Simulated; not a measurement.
# Eu4Ge4Ti4, LDA: a self-consistent calculation at fixed positions

Program: an electronic-structure code (development build), plane waves with its own PAW datasets. The cell is a known structure type with other elements put in, at an estimated volume. It was generated, and needn't be a real material.

## Input

Lengths are in Å, energies in eV and positions fractional. Keys for the starting density, mixing and convergence are left out.

```yaml
crystal:
  lattice:
    - [7.820689, 0.0, 0.0]
    - [0.0, 4.693148, 0.0]
    - [0.0, 0.0, 8.46444]
  atoms:
    - { symbol: Eu, position: [0.01061, 0.25, 0.69129] }
    - { symbol: Eu, position: [0.48939, 0.75, 0.19129] }
    - { symbol: Eu, position: [0.51061, 0.25, 0.80871] }
    - { symbol: Eu, position: [0.98939, 0.75, 0.30871] }
    - { symbol: Ge, position: [0.27654, 0.25, 0.39392] }
    - { symbol: Ge, position: [0.22346, 0.75, 0.89392] }
    - { symbol: Ge, position: [0.77654, 0.25, 0.10608] }
    - { symbol: Ge, position: [0.72346, 0.75, 0.60608] }
    - { symbol: Ti, position: [0.15234, 0.25, 0.06949] }
    - { symbol: Ti, position: [0.34766, 0.75, 0.56949] }
    - { symbol: Ti, position: [0.65234, 0.25, 0.43051] }
    - { symbol: Ti, position: [0.84766, 0.75, 0.93051] }
kpoints:
  mp_grid: { grid: [3, 4, 2], shift: [0.0, 0.5, 0.5] }
magnetization:
  spin_polarized: false
scf:
  occupations: { method: gaussian, width: 0.014 }
  lower_state_search: "off"
hamiltonian:
  pseudopotentials: { kind: paw }
  xc: lda
basis:
  ecutwfc: 420
```

## Result

- Free energy: -60902.2348 eV per cell, -5075.1862 eV per atom (its zero depends on the PAW datasets)
- Energy extrapolated to zero smearing: -60902.2176 eV per cell
- Valence electrons: 172
- k-points at the start of the run: 4
- Spin: not polarised

Electrons near each atom are the smooth valence density's integral over a sphere (radii in Å: Eu 1.40, Ge 1.40, Ti 1.40). The spheres may overlap, only waves up to 11 Å⁻¹ are summed, and the values aren't ionic charges.

| Atom | Electrons |
|---|---|
| Eu 1 | 14.70 |
| Eu 2 | 14.70 |
| Eu 3 | 14.70 |
| Eu 4 | 14.70 |
| Ge 5 | 12.89 |
| Ge 6 | 12.89 |
| Ge 7 | 12.89 |
| Ge 8 | 12.89 |
| Ti 9 | 10.59 |
| Ti 10 | 10.59 |
| Ti 11 | 10.59 |
| Ti 12 | 10.59 |

Long-wave Fourier components of the smooth valence density, as its integral over the cell times exp(-iG·r), in electrons:

| h k l | d, Å | Re | Im |
|---|---|---|---|
| 1 0 1 | 5.744 | 7.60 | 0.00 |
| 1 0 -1 | 5.744 | 7.60 | 0.00 |
| 0 0 2 | 4.232 | -2.35 | 0.00 |
| 0 1 1 | 4.104 | 2.07 | 0.00 |
| 0 1 -1 | 4.104 | -2.07 | 0.00 |
| 2 0 0 | 3.910 | -7.00 | 0.00 |
| 1 0 2 | 3.722 | 18.6 | 0.00 |
| 1 0 -2 | 3.722 | -18.6 | 0.00 |
| 1 1 1 | 3.634 | 9.76 | 0.00 |
| 1 1 -1 | 3.634 | 9.76 | 0.00 |
| 1 -1 1 | 3.634 | -9.76 | 0.00 |
| 1 -1 -1 | 3.634 | -9.76 | 0.00 |
| 2 0 1 | 3.550 | 1.10 | 0.00 |
| 2 0 -1 | 3.550 | -1.10 | 0.00 |

This state isn't known to be the ground state.
